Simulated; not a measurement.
# W2C2, r2SCAN50: a self-consistent calculation at fixed positions

Program: an electronic-structure code (development build), plane waves with its own PAW datasets. The cell is strained, with displaced atoms. It was generated, and needn't be a real material.

## Input

Lengths are in Å, energies in eV and positions fractional. Keys for the starting density, mixing and convergence are left out.

```yaml
crystal:
  lattice:
    - [1.378226, 2.419219, -0.003711]
    - [-1.440587, 2.451039, 2.771803]
    - [1.483736, -2.48432, 2.823406]
  atoms:
    - { symbol: W, position: [0.999297, 0.000622, 0.991178] }
    - { symbol: W, position: [0.995875, 0.490927, 0.498982] }
    - { symbol: C, position: [0.665552, 0.091071, 0.410201] }
    - { symbol: C, position: [0.663803, 0.593447, 0.940219] }
kpoints:
  mp_grid: { grid: [5, 3, 3], shift: [0, 0, 0] }
magnetization:
  spin_polarized: false
scf:
  occupations: { method: gaussian, width: 0.1396 }
hamiltonian:
  pseudopotentials: { kind: paw }
  xc: r2scan50
basis:
  ecutwfc: 500
```

## Result

The hybrid ran on the mesh above. Its free energy and density were then corrected to a 7×5×5 mesh, by adding the change that an r2SCAN run showed between the two meshes.

- Free energy: -21281.5186 eV per cell, -5320.3797 eV per atom (its zero depends on the PAW datasets)
- Valence electrons: 36
- k-points at the start of the run: 23
- Spin: not polarised

Electrons near each atom are the smooth valence density's integral over a sphere (radii in Å: W 1.40, C 1.06). The spheres may overlap, only waves up to 11 Å⁻¹ are summed, and the values aren't ionic charges.

| Atom | Electrons |
|---|---|
| W 1 | 13.28 |
| W 2 | 13.22 |
| C 3 | 4.29 |
| C 4 | 4.29 |

Long-wave Fourier components of the smooth valence density, as its integral over the cell times exp(-iG·r), in electrons:

| h k l | d, Å | Re | Im |
|---|---|---|---|
| 0 0 1 | 3.757 | 0.23 | -0.05 |
| 0 1 0 | 3.686 | 0.04 | -0.51 |
| 0 1 1 | 2.797 | 8.99 | 1.31 |
| 1 0 -1 | 2.495 | -0.40 | -0.42 |
| 0 1 -1 | 2.492 | 9.47 | 3.16 |
| 1 1 0 | 2.490 | 0.02 | -0.47 |
| 1 1 -1 | 2.442 | 9.18 | -2.99 |
| 1 0 0 | 2.419 | 8.97 | 3.18 |
| 0 0 2 | 1.879 | 7.92 | 2.12 |
| 1 0 -2 | 1.850 | 7.15 | 1.57 |
| 0 2 0 | 1.843 | 7.08 | -1.53 |
| 1 1 1 | 1.836 | 7.05 | -1.37 |
| 1 2 0 | 1.829 | 7.35 | 2.01 |
| 1 -1 -1 | 1.823 | 7.33 | -1.80 |

This state isn't known to be the ground state.
